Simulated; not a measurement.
# RuF3, PBE: a self-consistent calculation at fixed positions

Program: an electronic-structure code (development build), plane waves with its own PAW datasets. The cell is a known structure type with other elements put in, at an estimated volume. It was generated, and needn't be a real material.

## Input

Lengths are in Å, energies in eV and positions fractional. Keys for the starting density, mixing and convergence are left out.

```yaml
crystal:
  lattice:
    - [4.04437388, 0.0, 0.0]
    - [0.0, 4.04437388, 0.0]
    - [0.0, 0.0, 4.04437388]
  atoms:
    - { symbol: Ru, position: [0.0, 0.0, 0.0], spin: 5.0 }
    - { symbol: F, position: [0.5, 0.0, 0.0] }
    - { symbol: F, position: [0.0, 0.5, 0.0] }
    - { symbol: F, position: [0.0, 0.0, 0.5] }
kpoints:
  mp_grid: { grid: [5, 5, 5], shift: [0.0, 0.0, 0.0] }
magnetization:
  spin_polarized: true
scf:
  occupations: { method: fermi_dirac }
hamiltonian:
  pseudopotentials: { kind: paw }
  xc: pbe
basis:
  ecutwfc: 420
```

## Result

- Free energy: -8301.4113 eV per cell, -2075.3528 eV per atom (its zero depends on the PAW datasets)
- Energy extrapolated to zero smearing: -8301.3617 eV per cell
- Valence electrons: 37
- k-points at the start of the run: 10
- Spin: collinear
- Total spin moment of the cell: about 1.9 μB

Electrons near each atom are the smooth valence density's integral over a sphere (radii in Å: Ru 1.40, F 0.96). The spheres may overlap, only waves up to 11 Å⁻¹ are summed, and the values aren't ionic charges. The spin moments are the program's own, from other spheres that don't overlap.

| Atom | Electrons | Spin moment, μB |
|---|---|---|
| Ru 1 | 15.12 | 1.26 |
| F 2 | 6.71 | 0.08 |
| F 3 | 6.71 | 0.08 |
| F 4 | 6.71 | 0.08 |

Long-wave Fourier components of the smooth valence density, as its integral over the cell times exp(-iG·r), in electrons:

| h k l | d, Å | Re | Im |
|---|---|---|---|
| 0 0 1 | 4.044 | 17.7 | 0.00 |
| 0 1 0 | 4.044 | 17.7 | 0.00 |
| 1 0 0 | 4.044 | 17.7 | 0.00 |
| 0 1 1 | 2.860 | 3.76 | 0.00 |
| 0 1 -1 | 2.860 | 3.76 | 0.00 |
| 1 0 1 | 2.860 | 3.76 | 0.00 |
| 1 0 -1 | 2.860 | 3.76 | 0.00 |
| 1 1 0 | 2.860 | 3.76 | 0.00 |
| 1 -1 0 | 2.860 | 3.76 | 0.00 |
| 1 1 1 | 2.335 | -6.44 | 0.00 |
| 1 1 -1 | 2.335 | -6.44 | 0.00 |
| 1 -1 1 | 2.335 | -6.44 | 0.00 |
| 1 -1 -1 | 2.335 | -6.44 | 0.00 |
| 0 0 2 | 2.022 | 18.0 | 0.00 |

This state isn't known to be the ground state.
